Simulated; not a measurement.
# Si2Zn2P4, PBE: a self-consistent calculation at fixed positions

Program: an electronic-structure code (development build), plane waves with its own PAW datasets. The cell is a known structure type with other elements put in, at an estimated volume. It was generated, and needn't be a real material.

## Input

Lengths are in Å, energies in eV and positions fractional. Keys for the starting density, mixing and convergence are left out.

```yaml
crystal:
  lattice:
    - [0.0, 5.382248, 0.0]
    - [5.382248, 0.0, 0.0]
    - [2.691124, 2.691124, -5.303387]
  atoms:
    - { symbol: Si, position: [0.5, 0.5, 0.0] }
    - { symbol: Si, position: [0.25, 0.75, 0.5] }
    - { symbol: Zn, position: [0.0, 0.0, 0.0] }
    - { symbol: Zn, position: [0.75, 0.25, 0.5] }
    - { symbol: P, position: [0.375, 0.389, 0.75] }
    - { symbol: P, position: [0.611, 0.125, 0.25] }
    - { symbol: P, position: [0.875, 0.861, 0.75] }
    - { symbol: P, position: [0.139, 0.625, 0.25] }
kpoints:
  mp_grid: { grid: [4, 4, 4], shift: [0.0, 0.0, 0.5] }
magnetization:
  spin_polarized: false
scf:
  occupations: { method: gaussian, width: 0.1453 }
  lower_state_search: "off"
hamiltonian:
  pseudopotentials: { kind: paw }
  xc: pbe
basis:
  ecutwfc: 420
```

## Result

- Free energy: -10935.0595 eV per cell, -1366.8824 eV per atom (its zero depends on the PAW datasets)
- Energy extrapolated to zero smearing: -10935.0595 eV per cell
- Valence electrons: 52
- k-points at the start of the run: 11
- Spin: not polarised

Electrons near each atom are the smooth valence density's integral over a sphere (radii in Å: Si 1.40, Zn 1.40, P 1.39). The spheres may overlap, only waves up to 11 Å⁻¹ are summed, and the values aren't ionic charges.

| Atom | Electrons |
|---|---|
| Si 1 | 3.64 |
| Si 2 | 3.64 |
| Zn 3 | 11.57 |
| Zn 4 | 11.57 |
| P 5 | 4.75 |
| P 6 | 4.75 |
| P 7 | 4.75 |
| P 8 | 4.75 |

Long-wave Fourier components of the smooth valence density, as its integral over the cell times exp(-iG·r), in electrons:

| h k l | d, Å | Re | Im |
|---|---|---|---|
| 0 1 0 | 4.800 | 7.46 | -7.46 |
| 0 1 1 | 4.800 | 7.46 | 7.46 |
| 1 0 0 | 4.800 | 7.46 | 7.46 |
| 1 0 1 | 4.800 | 7.46 | -7.46 |
| 1 1 0 | 3.092 | 19.4 | 7.73 |
| 1 1 2 | 3.092 | 19.4 | -7.73 |
| 1 -1 1 | 3.092 | 19.4 | 7.73 |
| 1 -1 -1 | 3.092 | 19.4 | -7.73 |
| 0 1 2 | 2.955 | 7.65 | -7.65 |
| 0 1 -1 | 2.955 | 7.65 | 7.65 |
| 1 0 2 | 2.955 | 7.65 | 7.65 |
| 1 0 -1 | 2.955 | 7.65 | -7.65 |
| 0 2 1 | 2.691 | 11.8 | 0.00 |
| 2 0 1 | 2.691 | 11.8 | 0.00 |

This state isn't known to be the ground state.
